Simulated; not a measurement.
# Au2SrSi2, PBE with spin-orbit coupling: a self-consistent calculation at fixed positions

Program: an electronic-structure code (development build), plane waves with its own PAW datasets. The cell is strained, with displaced atoms. It was generated, and needn't be a real material.

## Input

Lengths are in Å, energies in eV and positions fractional. Keys for the starting density, mixing and convergence are left out.

```yaml
crystal:
  lattice:
    - [-0.014501, 4.423474, 0.013344]
    - [4.404294, -0.014501, 0.025498]
    - [2.165314, 2.189005, -5.099367]
  atoms:
    - { symbol: Au, position: [0.635894, 0.225193, 0.543603] }
    - { symbol: Au, position: [0.261849, 0.692923, 0.504055] }
    - { symbol: Sr, position: [0.965649, 0.995262, 0.967133] }
    - { symbol: Si, position: [0.338956, 0.32012, 0.281906] }
    - { symbol: Si, position: [0.57677, 0.641392, 0.761943] }
kpoints:
  mp_grid: { grid: [5, 5, 4], shift: [0.0, 0.0, 0.5] }
magnetization:
  noncollinear: true
  spin_orbit: true
scf:
  occupations: { method: fermi_dirac }
hamiltonian:
  pseudopotentials: { kind: paw_fr }
  xc: pbe
basis:
  ecutwfc: 420
```

## Result

- Free energy: -31191.4801 eV per cell, -6238.2960 eV per atom (its zero depends on the PAW datasets)
- Energy extrapolated to zero smearing: -31191.4482 eV per cell
- Valence electrons: 56
- k-points at the start of the run: 50
- Spin: spinor wavefunctions, with every site's spin moment under 0.01 μB

Electrons near each atom are the smooth valence density's integral over a sphere (radii in Å: Au 1.40, Sr 1.40, Si 1.40). The spheres may overlap, only waves up to 11 Å⁻¹ are summed, and the values aren't ionic charges.

| Atom | Electrons |
|---|---|
| Au 1 | 18.18 |
| Au 2 | 18.14 |
| Sr 3 | 8.11 |
| Si 4 | 3.56 |
| Si 5 | 3.56 |

Long-wave Fourier components of the smooth valence density, as its integral over the cell times exp(-iG·r), in electrons:

| h k l | d, Å | Re | Im |
|---|---|---|---|
| 0 0 1 | 5.119 | -24.3 | 6.27 |
| 1 0 0 | 4.069 | -7.28 | -2.95 |
| 0 1 0 | 4.063 | 1.31 | -0.82 |
| 1 0 1 | 4.051 | 10.7 | 3.56 |
| 0 1 1 | 4.029 | 9.19 | 2.20 |
| 1 -1 0 | 3.131 | -14.2 | -0.13 |
| 1 1 1 | 3.111 | -15.1 | -7.26 |
| 0 1 -1 | 2.713 | 4.76 | -0.59 |
| 1 0 -1 | 2.710 | 14.4 | 5.23 |
| 1 0 2 | 2.694 | 1.29 | 2.28 |
| 0 1 2 | 2.682 | -2.72 | 1.86 |
| 1 -1 1 | 2.676 | 22.6 | -0.17 |
| 1 1 0 | 2.673 | 20.3 | 11.8 |
| 1 -1 -1 | 2.666 | 20.7 | 3.57 |

This state isn't known to be the ground state.
